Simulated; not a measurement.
# C6Pt3Rb6, PBE: a self-consistent calculation at fixed positions

Program: an electronic-structure code (development build), plane waves with its own PAW datasets. The cell is a slab in vacuum. It was generated, and needn't be a real material.

## Input

Lengths are in Å, energies in eV and positions fractional. Keys for the starting density, mixing and convergence are left out.

```yaml
crystal:
  lattice:
    - [5.313436, 0.0, 0.0]
    - [-0.06999, -5.132293, 0.0]
    - [0.0, 0.0, 29.07775811]
  atoms:
    - { symbol: C, position: [0.910292, 0.375591, 0.29363595] }
    - { symbol: C, position: [0.409298, 0.336962, 0.44549081] }
    - { symbol: C, position: [0.882278, 0.342853, 0.6069131] }
    - { symbol: C, position: [0.902103, 0.618381, 0.29540975] }
    - { symbol: C, position: [0.395141, 0.598466, 0.44794013] }
    - { symbol: C, position: [0.878247, 0.584433, 0.60270846] }
    - { symbol: Pt, position: [0.915525, 0.974881, 0.29231965] }
    - { symbol: Pt, position: [0.412461, 0.978528, 0.44885216] }
    - { symbol: Pt, position: [0.882827, 0.961782, 0.60089179] }
    - { symbol: Rb, position: [0.894631, 0.245853, 0.39437143] }
    - { symbol: Rb, position: [0.403658, 0.226977, 0.55454836] }
    - { symbol: Rb, position: [0.884428, 0.199091, 0.70768035] }
    - { symbol: Rb, position: [0.40609, 0.709548, 0.34384183] }
    - { symbol: Rb, position: [0.912847, 0.687935, 0.49900778] }
    - { symbol: Rb, position: [0.395669, 0.675809, 0.65929336] }
kpoints:
  mp_grid: { grid: [4, 4, 1], shift: [0.0, 0.0, 0.0] }
magnetization:
  spin_polarized: false
scf:
  occupations: { method: fermi_dirac, width: 0.1442 }
  lower_state_search: "off"
hamiltonian:
  pseudopotentials: { kind: paw }
  xc: pbe
efield:
  axis: 3
  dipole_correction: true
basis:
  ecutwfc: 420
```

## Result

- Free energy: -58676.2067 eV per cell, -3911.7471 eV per atom (its zero depends on the PAW datasets)
- Energy extrapolated to zero smearing: -58676.0921 eV per cell
- Valence electrons: 132
- k-points at the start of the run: 10
- Spin: not polarised

Electrons near each atom are the smooth valence density's integral over a sphere (radii in Å: C 1.06, Pt 1.40, Rb 1.40). The spheres may overlap, only waves up to 11 Å⁻¹ are summed, and the values aren't ionic charges.

| Atom | Electrons |
|---|---|
| C 1 | 4.26 |
| C 2 | 4.31 |
| C 3 | 4.41 |
| C 4 | 4.52 |
| C 5 | 4.18 |
| C 6 | 4.43 |
| Pt 7 | 17.25 |
| Pt 8 | 17.48 |
| Pt 9 | 17.37 |
| Rb 10 | 7.49 |
| Rb 11 | 7.49 |
| Rb 12 | 7.46 |
| Rb 13 | 7.48 |
| Rb 14 | 7.49 |
| Rb 15 | 7.47 |

Long-wave Fourier components of the smooth valence density, as its integral over the cell times exp(-iG·r), in electrons:

| h k l | d, Å | Re | Im |
|---|---|---|---|
| 0 0 1 | 29.078 | -88.5 | -11.6 |
| 0 0 2 | 14.539 | 8.70 | 2.83 |
| 0 0 3 | 9.693 | 25.4 | 13.1 |
| 0 0 4 | 7.269 | -6.78 | -7.66 |
| 0 0 5 | 5.816 | -7.24 | -19.4 |
| 1 0 0 | 5.313 | 16.1 | 14.9 |
| 1 0 1 | 5.226 | -2.34 | -6.31 |
| 1 0 -1 | 5.226 | 1.25 | -1.29 |
| 0 1 0 | 5.132 | 26.5 | 4.90 |
| 0 1 1 | 5.054 | -11.5 | -9.56 |
| 0 1 -1 | 5.054 | -22.6 | 2.44 |
| 1 0 2 | 4.990 | -11.9 | -25.2 |
| 1 0 -2 | 4.990 | -34.0 | -2.55 |
| 0 0 6 | 4.846 | -11.7 | 37.8 |

This state isn't known to be the ground state.
